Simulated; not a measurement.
# N4S4C4Eu2, PBE: a self-consistent calculation at fixed positions

Program: an electronic-structure code (development build), plane waves with its own PAW datasets. The cell is strained, with displaced atoms. It was generated, and needn't be a real material.

## Input

Lengths are in Å, energies in eV and positions fractional. Keys for the starting density, mixing and convergence are left out.

```yaml
crystal:
  lattice:
    - [4.984309, 3.139242, 0.139322]
    - [4.995369, -3.155632, 0.067846]
    - [0.056704, -0.088574, -7.984616]
  atoms:
    - { symbol: "N", position: [0.719734, 0.162043, 0.448813] }
    - { symbol: "N", position: [0.839323, 0.282832, 0.050044] }
    - { symbol: "N", position: [0.28074, 0.838948, 0.55263] }
    - { symbol: "N", position: [0.164744, 0.718179, 0.947813] }
    - { symbol: S, position: [0.238994, 0.349901, 0.32629] }
    - { symbol: S, position: [0.649628, 0.758044, 0.171366] }
    - { symbol: S, position: [0.760505, 0.652751, 0.672533] }
    - { symbol: S, position: [0.352436, 0.240792, 0.826245] }
    - { symbol: C, position: [0.520457, 0.242465, 0.40073] }
    - { symbol: C, position: [0.754793, 0.481929, 0.102177] }
    - { symbol: C, position: [0.480758, 0.758659, 0.601647] }
    - { symbol: C, position: [0.248321, 0.516369, 0.897199] }
    - { symbol: Eu, position: [0.097738, 0.904507, 0.24959] }
    - { symbol: Eu, position: [0.903531, 0.097505, 0.751175] }
kpoints:
  mp_grid: { grid: [4, 4, 3], shift: [0.5, 0.0, 0.0] }
magnetization:
  spin_polarized: false
scf:
  occupations: { method: fermi_dirac }
  lower_state_search: "off"
hamiltonian:
  pseudopotentials: { kind: paw }
  xc: pbe
basis:
  ecutwfc: 420
```

## Result

- Free energy: -23671.8208 eV per cell, -1690.8443 eV per atom (its zero depends on the PAW datasets)
- Energy extrapolated to zero smearing: -23670.9131 eV per cell
- Valence electrons: 94
- k-points at the start of the run: 24
- Spin: not polarised

Electrons near each atom are the smooth valence density's integral over a sphere (radii in Å: N 1.02, S 1.32, C 1.06, Eu 1.40). The spheres may overlap, only waves up to 11 Å⁻¹ are summed, and the values aren't ionic charges.

| Atom | Electrons |
|---|---|
| N 1 | 5.50 |
| N 2 | 5.44 |
| N 3 | 5.49 |
| N 4 | 5.41 |
| S 5 | 5.76 |
| S 6 | 5.79 |
| S 7 | 5.80 |
| S 8 | 5.79 |
| C 9 | 5.14 |
| C 10 | 5.06 |
| C 11 | 5.15 |
| C 12 | 5.02 |
| Eu 13 | 14.71 |
| Eu 14 | 14.72 |

Long-wave Fourier components of the smooth valence density, as its integral over the cell times exp(-iG·r), in electrons:

| h k l | d, Å | Re | Im |
|---|---|---|---|
| 0 0 1 | 7.982 | 0.15 | 0.18 |
| 0 1 0 | 5.332 | 14.3 | -0.13 |
| 1 0 0 | 5.315 | 14.1 | -0.09 |
| 1 1 0 | 4.990 | 25.4 | -0.34 |
| 1 0 -1 | 4.479 | 15.1 | 0.09 |
| 0 1 1 | 4.458 | -1.34 | 0.01 |
| 0 1 -1 | 4.410 | -15.1 | -0.04 |
| 1 0 1 | 4.372 | 1.13 | -0.09 |
| 1 1 -1 | 4.258 | 0.52 | -0.20 |
| 1 1 1 | 4.206 | -0.08 | -0.09 |
| 0 0 2 | 3.991 | -15.8 | 0.03 |
| 1 0 -2 | 3.233 | -26.5 | 0.15 |
| 0 1 2 | 3.213 | -2.06 | 0.03 |
| 0 1 -2 | 3.177 | -26.4 | 0.00 |

This state isn't known to be the ground state.
